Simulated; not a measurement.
# Rh4Ti4Ge4, PBE: a self-consistent calculation at fixed positions

Program: an electronic-structure code (development build), plane waves with its own PAW datasets. The cell is a known structure type with other elements put in, then strained and with its atoms displaced. It was generated, and needn't be a real material.

## Input

Lengths are in Å, energies in eV and positions fractional. Keys for the starting density, mixing and convergence are left out.

```yaml
crystal:
  lattice:
    - [6.279993, -0.009468, -0.102034]
    - [-0.005704, 3.657446, 0.104969]
    - [-0.119013, 0.203225, 6.94355]
  atoms:
    - { symbol: Rh, position: [0.868338, 0.25008, 0.05219] }
    - { symbol: Rh, position: [0.659801, 0.795327, 0.551777] }
    - { symbol: Rh, position: [0.33452, 0.259926, 0.415528] }
    - { symbol: Rh, position: [0.140825, 0.75922, 0.934449] }
    - { symbol: Ti, position: [0.985391, 0.262988, 0.676119] }
    - { symbol: Ti, position: [0.52848, 0.750376, 0.208638] }
    - { symbol: Ti, position: [0.468201, 0.227355, 0.820814] }
    - { symbol: Ti, position: [0.020443, 0.748122, 0.31419] }
    - { symbol: Ge, position: [0.236246, 0.265232, 0.131609] }
    - { symbol: Ge, position: [0.253559, 0.758499, 0.632752] }
    - { symbol: Ge, position: [0.735498, 0.261586, 0.376031] }
    - { symbol: Ge, position: [0.758201, 0.732608, 0.890249] }
kpoints:
  mp_grid: { grid: [3, 5, 3], shift: [0.0, 0.5, 0.5] }
magnetization:
  spin_polarized: false
scf:
  occupations: { method: fermi_dirac }
  lower_state_search: "off"
hamiltonian:
  pseudopotentials: { kind: paw }
  xc: pbe
basis:
  ecutwfc: 420
```

## Result

- Free energy: -52793.9426 eV per cell, -4399.4952 eV per atom (its zero depends on the PAW datasets)
- Energy extrapolated to zero smearing: -52793.8029 eV per cell
- Valence electrons: 172
- k-points at the start of the run: 23
- Spin: not polarised

Electrons near each atom are the smooth valence density's integral over a sphere (radii in Å: Rh 1.40, Ti 1.40, Ge 1.40). The spheres may overlap, only waves up to 11 Å⁻¹ are summed, and the values aren't ionic charges.

| Atom | Electrons |
|---|---|
| Rh 1 | 17.07 |
| Rh 2 | 16.97 |
| Rh 3 | 17.09 |
| Rh 4 | 17.00 |
| Ti 5 | 11.21 |
| Ti 6 | 11.34 |
| Ti 7 | 11.13 |
| Ti 8 | 11.26 |
| Ge 9 | 14.44 |
| Ge 10 | 13.91 |
| Ge 11 | 14.18 |
| Ge 12 | 14.05 |

Long-wave Fourier components of the smooth valence density, as its integral over the cell times exp(-iG·r), in electrons:

| h k l | d, Å | Re | Im |
|---|---|---|---|
| 0 0 1 | 6.932 | 0.00 | -3.44 |
| 1 0 0 | 6.277 | 4.64 | -1.48 |
| 1 0 -1 | 4.732 | 17.8 | -2.88 |
| 1 0 1 | 4.578 | 17.7 | 1.75 |
| 0 1 0 | 3.653 | 1.44 | -0.37 |
| 0 0 2 | 3.466 | 10.5 | 6.27 |
| 0 1 1 | 3.312 | -20.0 | 2.64 |
| 1 -1 0 | 3.159 | 0.09 | 1.51 |
| 0 1 -1 | 3.157 | 14.9 | -3.55 |
| 1 1 0 | 3.155 | -5.77 | 0.71 |
| 2 0 0 | 3.139 | -23.9 | -2.51 |
| 1 0 -2 | 3.078 | 15.6 | 11.7 |
| 1 0 2 | 2.992 | -6.42 | 2.80 |
| 1 -1 -1 | 2.950 | -2.92 | 2.06 |

This state isn't known to be the ground state.
